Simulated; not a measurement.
# S5Co2Na5, a composed functional +U: a self-consistent calculation at fixed positions

Program: an electronic-structure code (development build), plane waves with its own PAW datasets. The cell is disordered. It was generated, and needn't be a real material.

## Input

Lengths are in Å, energies in eV and positions fractional. Keys for the starting density, mixing and convergence are left out.

```yaml
crystal:
  lattice:
    - [7.321336, -0.251777, 0.884879]
    - [0.830532, 5.293947, -1.529116]
    - [-0.004146, 0.409494, 6.686928]
  atoms:
    - { symbol: S, position: [0.648216, 0.31086, 0.347649] }
    - { symbol: S, position: [0.048004, 0.629223, 0.196553] }
    - { symbol: S, position: [0.01878, 0.206924, 0.022482] }
    - { symbol: S, position: [0.104487, 0.99921, 0.660815] }
    - { symbol: Co, position: [0.685603, 0.107355, 0.95933] }
    - { symbol: Co, position: [0.409341, 0.721329, 0.549893] }
    - { symbol: S, position: [0.162991, 0.701261, 0.864192] }
    - { symbol: Na, position: [0.409152, 0.269802, 0.715224] }
    - { symbol: Na, position: [0.88822, 0.443121, 0.683892] }
    - { symbol: Na, position: [0.772078, 0.907016, 0.503399] }
    - { symbol: Na, position: [0.606067, 0.652094, 0.097715] }
    - { symbol: Na, position: [0.267015, 0.070767, 0.279131] }
kpoints:
  mp_grid: { grid: [3, 4, 3], shift: [0.0, 0.5, 0.5] }
magnetization:
  spin_polarized: false
scf:
  occupations: { method: fermi_dirac }
  lower_state_search: "off"
hamiltonian:
  pseudopotentials: { kind: paw }
  xc: { exchange: b88, correlation: lda }
  hubbard:
    projectors: all-electron-ortho-atomic
    sites: [{ species: Co, l: d, u_eff: 2.98 }]
basis:
  ecutwfc: 420
```

## Result

- Free energy: -22433.5261 eV per cell, -1869.4605 eV per atom (its zero depends on the PAW datasets)
- Energy extrapolated to zero smearing: -22433.4394 eV per cell
- Valence electrons: 109
- k-points at the start of the run: 18
- Spin: not polarised

Electrons near each atom are the smooth valence density's integral over a sphere (radii in Å: S 1.32, Co 1.39, Na 1.40). The spheres may overlap, only waves up to 11 Å⁻¹ are summed, and the values aren't ionic charges.

| Atom | Electrons |
|---|---|
| S 1 | 5.25 |
| S 2 | 5.20 |
| S 3 | 5.17 |
| S 4 | 5.33 |
| Co 5 | 16.15 |
| Co 6 | 16.14 |
| S 7 | 5.24 |
| Na 8 | 8.31 |
| Na 9 | 8.23 |
| Na 10 | 8.32 |
| Na 11 | 8.24 |
| Na 12 | 8.22 |

Eigenvalues of the Hubbard occupation matrices (for one spin):

- Co 5 3d: 0.20 0.89 0.97 0.97 0.99
- Co 6 3d: 0.31 0.83 0.95 0.97 0.98

Long-wave Fourier components of the smooth valence density, as its integral over the cell times exp(-iG·r), in electrons:

| h k l | d, Å | Re | Im |
|---|---|---|---|
| 1 0 0 | 7.283 | -12.9 | 6.50 |
| 0 0 1 | 6.478 | -3.53 | 10.2 |
| 0 1 0 | 5.407 | 9.60 | 1.30 |
| 1 0 1 | 5.212 | 7.30 | 13.8 |
| 0 1 -1 | 4.713 | -0.42 | -14.0 |
| 1 1 0 | 4.593 | 8.50 | -2.06 |
| 1 0 -1 | 4.538 | 5.92 | 13.3 |
| 1 -1 0 | 4.127 | -10.7 | 7.51 |
| 1 -1 1 | 3.964 | -12.4 | -9.54 |
| 1 1 -1 | 3.950 | 6.11 | 8.54 |
| 0 1 1 | 3.752 | 7.61 | -19.2 |
| 2 0 0 | 3.641 | -7.20 | -0.08 |
| 1 1 1 | 3.572 | -9.71 | 16.1 |
| 2 0 1 | 3.381 | -19.1 | -26.0 |

This state isn't known to be the ground state.
